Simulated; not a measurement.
# FeF3, PBE +U: a self-consistent calculation at fixed positions

Program: an electronic-structure code (development build), plane waves with its own PAW datasets. The cell is a known structure type with other elements put in, at an estimated volume. It was generated, and needn't be a real material.

## Input

Lengths are in Å, energies in eV and positions fractional. Keys for the starting density, mixing and convergence are left out.

```yaml
crystal:
  lattice:
    - [3.94654544, 0.0, 0.0]
    - [0.0, 3.94654544, 0.0]
    - [0.0, 0.0, 3.94654544]
  atoms:
    - { symbol: Fe, position: [0.0, 0.0, 0.0], spin: 4.0 }
    - { symbol: F, position: [0.5, 0.0, 0.0] }
    - { symbol: F, position: [0.0, 0.5, 0.0] }
    - { symbol: F, position: [0.0, 0.0, 0.5] }
kpoints:
  mp_grid: { grid: [5, 5, 5], shift: [0.0, 0.0, 0.0] }
magnetization:
  spin_polarized: true
scf:
  occupations: { method: fermi_dirac }
hamiltonian:
  pseudopotentials: { kind: paw }
  xc: pbe
  hubbard:
    sites: [{ species: Fe, l: d, u_eff: 1.66 }]
    projectors: all-electron-ortho-atomic
basis:
  ecutwfc: 420
```

## Result

- Free energy: -6905.1824 eV per cell, -1726.2956 eV per atom (its zero depends on the PAW datasets)
- Energy extrapolated to zero smearing: -6905.1820 eV per cell
- Valence electrons: 37
- k-points at the start of the run: 10
- Spin: collinear
- Total spin moment of the cell: about 5.0 μB

Electrons near each atom are the smooth valence density's integral over a sphere (radii in Å: Fe 1.40, F 0.96). The spheres may overlap, only waves up to 11 Å⁻¹ are summed, and the values aren't ionic charges. The spin moments are the program's own, from other spheres that don't overlap.

| Atom | Electrons | Spin moment, μB |
|---|---|---|
| Fe 1 | 15.56 | 4.04 |
| F 2 | 6.71 | 0.19 |
| F 3 | 6.71 | 0.19 |
| F 4 | 6.71 | 0.19 |

Eigenvalues of the Hubbard occupation matrices (spin up; spin down):

- Fe 1 3d: 0.99 0.99 0.99 0.99 0.99; 0.11 0.11 0.11 0.19 0.19

Long-wave Fourier components of the smooth valence density, as its integral over the cell times exp(-iG·r), in electrons:

| h k l | d, Å | Re | Im |
|---|---|---|---|
| 0 0 1 | 3.946 | 18.5 | 0.00 |
| 0 1 0 | 3.946 | 18.5 | 0.00 |
| 1 0 0 | 3.946 | 18.5 | 0.00 |
| 0 1 1 | 2.791 | 5.34 | 0.00 |
| 0 1 -1 | 2.791 | 5.34 | 0.00 |
| 1 0 1 | 2.791 | 5.34 | 0.00 |
| 1 0 -1 | 2.791 | 5.34 | 0.00 |
| 1 1 0 | 2.791 | 5.34 | 0.00 |
| 1 -1 0 | 2.791 | 5.34 | 0.00 |
| 1 1 1 | 2.279 | -4.26 | 0.00 |
| 1 1 -1 | 2.279 | -4.26 | 0.00 |
| 1 -1 1 | 2.279 | -4.26 | 0.00 |
| 1 -1 -1 | 2.279 | -4.26 | 0.00 |
| 0 0 2 | 1.973 | 20.1 | 0.00 |

This state isn't known to be the ground state.
